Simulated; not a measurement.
# Hg2Pr2Cs2Se6, a composed functional: a self-consistent calculation at fixed positions

Program: an electronic-structure code (development build), plane waves with its own PAW datasets. The cell matches entry 4313798 of the Crystallography Open Database, at 0.968 times its volume per atom.

## Input

Lengths are in Å, energies in eV and positions fractional. Keys for the starting density, mixing and convergence are left out.

```yaml
crystal:
  lattice:
    - [2.14551991, 7.78392605, 0.0]
    - [2.14551991, -7.78392605, 0.0]
    - [0.0, 0.0, -11.12084101]
  atoms:
    - { symbol: Hg, position: [0.45597, 0.54403, 0.75] }
    - { symbol: Hg, position: [0.54403, 0.45597, 0.25] }
    - { symbol: Pr, position: [0.0, 0.0, 0.0] }
    - { symbol: Pr, position: [0.0, 0.0, 0.5] }
    - { symbol: Cs, position: [0.74318, 0.25682, 0.75] }
    - { symbol: Cs, position: [0.25682, 0.74318, 0.25] }
    - { symbol: Se, position: [0.37525, 0.62475, 0.95087] }
    - { symbol: Se, position: [0.62475, 0.37525, 0.45087] }
    - { symbol: Se, position: [0.62475, 0.37525, 0.04913] }
    - { symbol: Se, position: [0.37525, 0.62475, 0.54913] }
    - { symbol: Se, position: [0.0619, 0.9381, 0.75] }
    - { symbol: Se, position: [0.9381, 0.0619, 0.25] }
kpoints:
  mp_grid: { grid: [4, 4, 2], shift: [0.5, 0.5, 0.5] }
magnetization:
  spin_polarized: false
scf:
  occupations: { method: fermi_dirac, width: 0.012 }
  lower_state_search: "off"
hamiltonian:
  pseudopotentials: { kind: paw }
  xc:
    exchange: { pbe: { weight: 1.0, kappa: 0.584, mu: 0.2227 } }
    correlation: pbesol
basis:
  ecutwfc: 420
```

## Result

- Free energy: -85736.9226 eV per cell, -7144.7435 eV per atom (its zero depends on the PAW datasets)
- Energy extrapolated to zero smearing: -85736.9019 eV per cell
- Valence electrons: 180
- k-points at the start of the run: 6
- Spin: not polarised

Electrons near each atom are the smooth valence density's integral over a sphere (radii in Å: Hg 1.40, Pr 1.40, Cs 1.40, Se 1.40). The spheres may overlap, only waves up to 11 Å⁻¹ are summed, and the values aren't ionic charges.

| Atom | Electrons |
|---|---|
| Hg 1 | 18.73 |
| Hg 2 | 18.73 |
| Pr 3 | 10.41 |
| Pr 4 | 10.41 |
| Cs 5 | 6.71 |
| Cs 6 | 6.71 |
| Se 7 | 15.07 |
| Se 8 | 15.07 |
| Se 9 | 15.07 |
| Se 10 | 15.07 |
| Se 11 | 15.09 |
| Se 12 | 15.09 |

Long-wave Fourier components of the smooth valence density, as its integral over the cell times exp(-iG·r), in electrons:

| h k l | d, Å | Re | Im |
|---|---|---|---|
| 1 -1 0 | 7.784 | 60.5 | 0.00 |
| 1 -1 1 | 6.377 | -14.8 | 0.00 |
| 1 -1 -1 | 6.377 | 14.8 | 0.00 |
| 0 0 2 | 5.560 | -9.21 | 0.00 |
| 1 -1 2 | 4.525 | -18.3 | 0.00 |
| 1 -1 -2 | 4.525 | -18.3 | 0.00 |
| 0 1 0 | 4.137 | -26.7 | 0.00 |
| 1 0 0 | 4.137 | -26.7 | 0.00 |
| 2 -2 0 | 3.892 | -12.7 | 0.00 |
| 0 1 1 | 3.877 | -19.5 | 0.00 |
| 0 1 -1 | 3.877 | 19.5 | 0.00 |
| 1 0 1 | 3.877 | 19.5 | 0.00 |
| 1 0 -1 | 3.877 | -19.5 | 0.00 |
| 2 -2 1 | 3.674 | -2.62 | 0.00 |

This state isn't known to be the ground state.
